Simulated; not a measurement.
# Ga4Ru2, PBE with spin-orbit coupling: a self-consistent calculation at fixed positions

Program: an electronic-structure code (development build), plane waves with its own PAW datasets. The cell is a known structure type with other elements put in, at an estimated volume. It was generated, and needn't be a real material.

## Input

Lengths are in Å, energies in eV and positions fractional. Keys for the starting density, mixing and convergence are left out.

```yaml
crystal:
  lattice:
    - [5.807538, 0.0, 0.0]
    - [0.0, 3.582045, 0.0]
    - [0.0, 0.0, 5.057372]
  atoms:
    - { symbol: Ga, position: [0.059, 0.25, 0.639] }
    - { symbol: Ga, position: [0.441, 0.25, 0.639] }
    - { symbol: Ga, position: [0.559, 0.75, 0.361] }
    - { symbol: Ga, position: [0.941, 0.75, 0.361] }
    - { symbol: Ru, position: [0.25, 0.25, 0.1508], spin: 2, spin_axis: [0.0, 0.0, 1.0] }
    - { symbol: Ru, position: [0.75, 0.75, 0.8492], spin: 2, spin_axis: [0.0, 0.0, 1.0] }
kpoints:
  mp_grid: { grid: [3, 5, 4], shift: [0.5, 0.5, 0.5] }
magnetization:
  noncollinear: true
  spin_orbit: true
scf:
  occupations: { method: fermi_dirac, width: 0.0171 }
hamiltonian:
  pseudopotentials: { kind: paw_fr }
  xc: pbe
basis:
  ecutwfc: 420
```

## Result

- Free energy: -26890.9634 eV per cell, -4481.8272 eV per atom (its zero depends on the PAW datasets)
- Energy extrapolated to zero smearing: -26890.9627 eV per cell
- Valence electrons: 84
- k-points at the start of the run: 12
- Spin: spinor wavefunctions, with every site's spin moment under 0.01 μB

Electrons near each atom are the smooth valence density's integral over a sphere (radii in Å: Ga 1.40, Ru 1.40). The spheres may overlap, only waves up to 11 Å⁻¹ are summed, and the values aren't ionic charges.

| Atom | Electrons |
|---|---|
| Ga 1 | 12.42 |
| Ga 2 | 12.42 |
| Ga 3 | 12.42 |
| Ga 4 | 12.42 |
| Ru 5 | 14.84 |
| Ru 6 | 14.84 |

Long-wave Fourier components of the smooth valence density, as the integral over the cell of the density times exp(-iG·r), in electrons:

| h k l | d, Å | Re | Im |
|---|---|---|---|
| 0 0 1 | 5.057 | -13.2 | 0.00 |
| 1 0 1 | 3.814 | -7.52 | 0.00 |
| 1 0 -1 | 3.814 | 7.52 | 0.00 |
| 1 1 0 | 3.049 | -32.8 | 0.00 |
| 1 -1 0 | 3.049 | 32.8 | 0.00 |
| 0 1 1 | 2.923 | 12.1 | 0.00 |
| 0 1 -1 | 2.923 | -12.1 | 0.00 |
| 2 0 0 | 2.904 | 7.57 | 0.00 |
| 1 1 1 | 2.611 | -1.81 | 0.00 |
| 1 1 -1 | 2.611 | -1.81 | 0.00 |
| 1 -1 1 | 2.611 | 1.81 | 0.00 |
| 1 -1 -1 | 2.611 | 1.81 | 0.00 |
| 0 0 2 | 2.529 | -11.0 | 0.00 |
| 2 0 1 | 2.518 | -24.7 | 0.00 |

This state isn't known to be the ground state.
